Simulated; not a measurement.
# Pd2Cu2Se9K2, r2SCAN: a self-consistent calculation at fixed positions

Program: an electronic-structure code (development build), plane waves with its own PAW datasets. The cell is a crystal's, with a point defect. It was generated, and needn't be a real material.

## Input

Lengths are in Å, energies in eV and positions fractional. Keys for the starting density, mixing and convergence are left out.

```yaml
crystal:
  lattice:
    - [6.200629, -0.105972, 0.071854]
    - [-0.125338, 7.149389, -0.183154]
    - [-1.821149, -0.185324, 8.778444]
  atoms:
    - { symbol: Pd, position: [0.504389, 0.006074, 0.504601], spin: 1.0 }
    - { symbol: Pd, position: [0.492784, 0.498686, 0.506114], spin: 1.0 }
    - { symbol: Cu, position: [0.130614, 0.281776, 0.607143], spin: 1.0 }
    - { symbol: Cu, position: [0.877706, 0.751646, 0.381771], spin: 1.0 }
    - { symbol: Se, position: [0.705152, 0.256293, 0.6313], spin: 0.0 }
    - { symbol: Se, position: [0.270531, 0.787801, 0.381222], spin: 0.0 }
    - { symbol: Se, position: [0.712515, 0.241512, 0.888543], spin: 0.0 }
    - { symbol: Se, position: [0.026552, 0.730574, 0.66274], spin: 0.0 }
    - { symbol: Se, position: [0.973944, 0.261464, 0.322776], spin: 0.0 }
    - { symbol: Se, position: [0.305387, 0.01871, 0.715701], spin: 0.0 }
    - { symbol: Se, position: [0.695803, 0.466962, 0.274547], spin: 0.0 }
    - { symbol: Se, position: [0.702615, 0.054962, 0.297996], spin: 0.0 }
    - { symbol: Se, position: [0.333455, 0.508253, 0.751924], spin: 0.0 }
    - { symbol: K, position: [0.268624, 0.23739, 0.034541], spin: 0.0 }
    - { symbol: K, position: [0.761882, 0.759376, 0.929523], spin: 0.0 }
kpoints:
  mp_grid: { grid: [3, 3, 2], shift: [0.5, 0.0, 0.0] }
magnetization:
  spin_polarized: true
scf:
  occupations: { method: fermi_dirac }
hamiltonian:
  pseudopotentials: { kind: paw }
  xc: r2scan
total_charge: -2
basis:
  ecutwfc: 500
```

## Result

- Free energy: -79609.6061 eV per cell, -5307.3071 eV per atom (its zero depends on the PAW datasets)
- Energy extrapolated to zero smearing: -79609.4773 eV per cell
- Valence electrons: 238
- k-points at the start of the run: 10
- Spin: collinear, with every site's spin moment under 0.01 μB

Electrons near each atom are the smooth valence density's integral over a sphere (radii in Å: Pd 1.40, Cu 1.40, Se 1.40, K 1.40). The spheres may overlap, only waves up to 11 Å⁻¹ are summed, and the values aren't ionic charges.

| Atom | Electrons |
|---|---|
| Pd 1 | 17.79 |
| Pd 2 | 17.36 |
| Cu 3 | 18.73 |
| Cu 4 | 18.60 |
| Se 5 | 15.45 |
| Se 6 | 15.34 |
| Se 7 | 15.11 |
| Se 8 | 15.01 |
| Se 9 | 15.37 |
| Se 10 | 15.13 |
| Se 11 | 15.22 |
| Se 12 | 15.39 |
| Se 13 | 15.19 |
| K 14 | 7.85 |
| K 15 | 7.82 |

Long-wave Fourier components of the smooth valence density, as its integral over the cell times exp(-iG·r), in electrons:

| h k l | d, Å | Re | Im |
|---|---|---|---|
| 0 0 1 | 8.791 | -81.0 | 12.5 |
| 0 1 0 | 7.140 | -2.19 | -24.5 |
| 1 0 0 | 6.082 | -9.78 | 13.9 |
| 0 1 -1 | 5.682 | -17.2 | -5.14 |
| 1 0 -1 | 5.525 | -34.9 | 18.5 |
| 0 1 1 | 5.412 | 14.0 | -14.1 |
| 1 -1 0 | 4.733 | -14.6 | -11.0 |
| 1 0 1 | 4.603 | 39.6 | 0.36 |
| 1 1 0 | 4.533 | 9.87 | 9.76 |
| 0 0 2 | 4.395 | -16.2 | 18.9 |
| 1 -1 -1 | 4.388 | 3.13 | 1.63 |
| 1 1 -1 | 4.352 | 14.2 | 0.59 |
| 1 -1 1 | 3.977 | 15.7 | 0.72 |
| 1 0 -2 | 3.942 | 15.0 | -2.48 |

This state isn't known to be the ground state.
